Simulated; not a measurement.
# Lu2Zn2, PBE: a self-consistent calculation at fixed positions

Program: an electronic-structure code (development build), plane waves with its own PAW datasets. The cell is strained, with displaced atoms. It was generated, and needn't be a real material.

## Input

Lengths are in Å, energies in eV and positions fractional. Keys for the starting density, mixing and convergence are left out.

```yaml
crystal:
  lattice:
    - [3.54869, 0.001929, -3.553145]
    - [0.001907, 3.558824, -2.2e-05]
    - [3.546287, 0.001885, 3.550743]
  atoms:
    - { symbol: Lu, position: [0.017878, 0.00047, 0.016237] }
    - { symbol: Lu, position: [0.519479, 0.016219, 0.513746] }
    - { symbol: Zn, position: [0.996458, 0.46482, 0.519804] }
    - { symbol: Zn, position: [0.490282, 0.469848, 0.033696] }
kpoints:
  mp_grid: { grid: [4, 5, 4], shift: [0.5, 0.0, 0.5] }
magnetization:
  spin_polarized: false
scf:
  occupations: { method: fermi_dirac }
  lower_state_search: "off"
hamiltonian:
  pseudopotentials: { kind: paw }
  xc: pbe
basis:
  ecutwfc: 420
```

## Result

- Free energy: -36104.1389 eV per cell, -9026.0347 eV per atom (its zero depends on the PAW datasets)
- Energy extrapolated to zero smearing: -36104.0804 eV per cell
- Valence electrons: 74
- k-points at the start of the run: 40
- Spin: not polarised

Electrons near each atom are the smooth valence density's integral over a sphere (radii in Å: Lu 1.40, Zn 1.40). The spheres may overlap, only waves up to 11 Å⁻¹ are summed, and the values aren't ionic charges.

| Atom | Electrons |
|---|---|
| Lu 1 | 22.83 |
| Lu 2 | 22.83 |
| Zn 3 | 11.27 |
| Zn 4 | 11.27 |

Long-wave Fourier components of the smooth valence density, as its integral over the cell times exp(-iG·r), in electrons:

| h k l | d, Å | Re | Im |
|---|---|---|---|
| 1 0 0 | 5.022 | 0.04 | -0.19 |
| 0 0 1 | 5.018 | -0.19 | -1.23 |
| 0 1 0 | 3.559 | 19.3 | -5.77 |
| 1 0 -1 | 3.552 | 19.4 | -4.74 |
| 1 0 1 | 3.547 | 18.3 | -5.55 |
| 1 1 0 | 2.905 | 0.29 | 1.86 |
| 0 1 1 | 2.904 | 0.16 | 2.36 |
| 1 -1 0 | 2.903 | 0.00 | -0.92 |
| 0 1 -1 | 2.902 | 0.09 | 1.50 |
| 1 1 -1 | 2.514 | 44.1 | 3.79 |
| 1 -1 -1 | 2.514 | 45.5 | 0.96 |
| 1 1 1 | 2.514 | 44.4 | -6.75 |
| 1 -1 1 | 2.511 | 44.3 | -9.74 |
| 2 0 0 | 2.511 | 44.6 | -5.82 |

This state isn't known to be the ground state.
